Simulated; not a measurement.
# Ni4Y2, PBE +U: a self-consistent calculation at fixed positions

Program: an electronic-structure code (development build), plane waves with its own PAW datasets. The cell is strained, with displaced atoms. It was generated, and needn't be a real material.

## Input

Lengths are in Å, energies in eV and positions fractional. Keys for the starting density, mixing and convergence are left out.

```yaml
crystal:
  lattice:
    - [0.01385, 3.643516, 3.663872]
    - [3.67357, 0.022598, 3.655124]
    - [3.667395, 3.628594, 0.028773]
  atoms:
    - { symbol: Ni, position: [0.624689, 0.641536, 0.604481], spin: 2, spin_axis: [0.28022, 0.95902, 0.04183] }
    - { symbol: Ni, position: [0.078986, 0.615315, 0.671245], spin: 2, spin_axis: [-0.66673, -0.67602, -0.3138] }
    - { symbol: Ni, position: [0.631373, 0.640363, 0.115447], spin: 2, spin_axis: [0.17567, 0.984, 0.02981] }
    - { symbol: Ni, position: [0.609828, 0.142418, 0.629435], spin: 2, spin_axis: [0.7513, -0.65935, 0.02836] }
    - { symbol: "Y", position: [0.026239, 0.981902, 0.007137] }
    - { symbol: "Y", position: [0.257556, 0.296135, 0.247321] }
kpoints:
  mp_grid: { grid: [4, 4, 4], shift: [0.5, 0.0, 0.5] }
magnetization:
  noncollinear: true
  spin_orbit: false
scf:
  occupations: { method: fermi_dirac }
hamiltonian:
  pseudopotentials: { kind: paw }
  xc: pbe
  hubbard:
    projectors: all-electron-ortho-atomic
    sites: [{ species: Ni, l: d, u_eff: 2.4 }]
basis:
  ecutwfc: 420
```

## Result

- Free energy: -31053.6350 eV per cell, -5175.6058 eV per atom (its zero depends on the PAW datasets)
- Energy extrapolated to zero smearing: -31053.5764 eV per cell
- Valence electrons: 94
- k-points at the start of the run: 64
- Spin: spinor wavefunctions, with every site's spin moment under 0.01 μB

Electrons near each atom are the smooth valence density's integral over a sphere (radii in Å: Ni 1.38, Y 1.40). The spheres may overlap, only waves up to 11 Å⁻¹ are summed, and the values aren't ionic charges.

| Atom | Electrons |
|---|---|
| Ni 1 | 17.70 |
| Ni 2 | 17.72 |
| Ni 3 | 17.74 |
| Ni 4 | 17.68 |
| Y 5 | 9.01 |
| Y 6 | 9.00 |

Eigenvalues of the Hubbard occupation matrices (spin and orbital together):

- Ni 1 3d: 0.86 0.86 0.87 0.87 0.90 0.90 0.91 0.91 0.92 0.92
- Ni 2 3d: 0.86 0.86 0.87 0.87 0.90 0.90 0.91 0.91 0.92 0.92
- Ni 3 3d: 0.86 0.86 0.87 0.87 0.90 0.90 0.91 0.91 0.92 0.92
- Ni 4 3d: 0.86 0.86 0.87 0.87 0.90 0.90 0.92 0.92 0.92 0.92

Long-wave Fourier components of the smooth valence density, as its integral over the cell times exp(-iG·r), in electrons:

| h k l | d, Å | Re | Im |
|---|---|---|---|
| 1 1 1 | 4.233 | -13.4 | -14.8 |
| 1 0 0 | 4.212 | -13.1 | 16.5 |
| 0 1 0 | 4.198 | -16.5 | 16.2 |
| 0 0 1 | 4.189 | -11.4 | 16.6 |
| 0 1 1 | 3.663 | -0.20 | 2.43 |
| 1 1 0 | 3.645 | -8.08 | 1.12 |
| 1 0 1 | 3.625 | 2.55 | -0.99 |
| 1 2 1 | 2.591 | 7.74 | -0.19 |
| 2 1 1 | 2.583 | 8.86 | -8.11 |
| 1 1 2 | 2.579 | 8.17 | -7.40 |
| 1 0 -1 | 2.577 | 10.5 | -6.48 |
| 1 -1 0 | 2.574 | 8.76 | -3.50 |
| 0 1 -1 | 2.557 | 7.31 | 3.78 |
| 1 2 2 | 2.213 | 17.0 | -19.5 |

This state isn't known to be the ground state.
